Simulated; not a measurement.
# RuTm, PBE0: a self-consistent calculation at fixed positions

Program: an electronic-structure code (development build), plane waves with its own PAW datasets. The cell is a known structure type with other elements put in, at an estimated volume. It was generated, and needn't be a real material.

## Input

Lengths are in Å, energies in eV and positions fractional. Keys for the starting density, mixing and convergence are left out.

```yaml
crystal:
  lattice:
    - [3.336667, 0.0, 0.0]
    - [0.0, 3.336667, 0.0]
    - [0.0, 0.0, 3.336667]
  atoms:
    - { symbol: Ru, position: [0.0, 0.0, 0.0] }
    - { symbol: Tm, position: [0.5, 0.5, 0.5] }
kpoints:
  mp_grid: { grid: [3, 3, 3], shift: [0, 0, 0] }
magnetization:
  spin_polarized: false
scf:
  occupations: { method: fermi_dirac }
hamiltonian:
  pseudopotentials: { kind: paw }
  xc: pbe0
basis:
  ecutwfc: 420
```

## Result

The hybrid ran on the mesh above. Its free energy and density were then corrected to a 5×5×5 mesh, by adding the change that a PBE run showed between the two meshes.

- Free energy: -18786.8669 eV per cell, -9393.4335 eV per atom (its zero depends on the PAW datasets)
- Valence electrons: 39
- k-points at the start of the run: 4
- Spin: not polarised

Electrons near each atom are the smooth valence density's integral over a sphere (radii in Å: Ru 1.40, Tm 1.40). The spheres may overlap, only waves up to 11 Å⁻¹ are summed, and the values aren't ionic charges.

| Atom | Electrons |
|---|---|
| Ru 1 | 15.23 |
| Tm 2 | 21.02 |

Long-wave Fourier components of the smooth valence density, as its integral over the cell times exp(-iG·r), in electrons:

| h k l | d, Å | Re | Im |
|---|---|---|---|
| 0 0 1 | 3.337 | -5.96 | 0.00 |
| 0 1 0 | 3.337 | -5.96 | 0.00 |
| 1 0 0 | 3.337 | -5.96 | 0.00 |
| 0 1 1 | 2.359 | 20.7 | 0.00 |
| 0 1 -1 | 2.359 | 20.7 | 0.00 |
| 1 0 1 | 2.359 | 20.7 | 0.00 |
| 1 0 -1 | 2.359 | 20.7 | 0.00 |
| 1 1 0 | 2.359 | 20.7 | 0.00 |
| 1 -1 0 | 2.359 | 20.7 | 0.00 |
| 1 1 1 | 1.926 | -5.65 | 0.00 |
| 1 1 -1 | 1.926 | -5.65 | 0.00 |
| 1 -1 1 | 1.926 | -5.65 | 0.00 |
| 1 -1 -1 | 1.926 | -5.65 | 0.00 |
| 0 0 2 | 1.668 | 13.3 | 0.00 |

A later search on this cell and these settings reached a state 255 meV per atom lower, so the state above isn't the ground state.
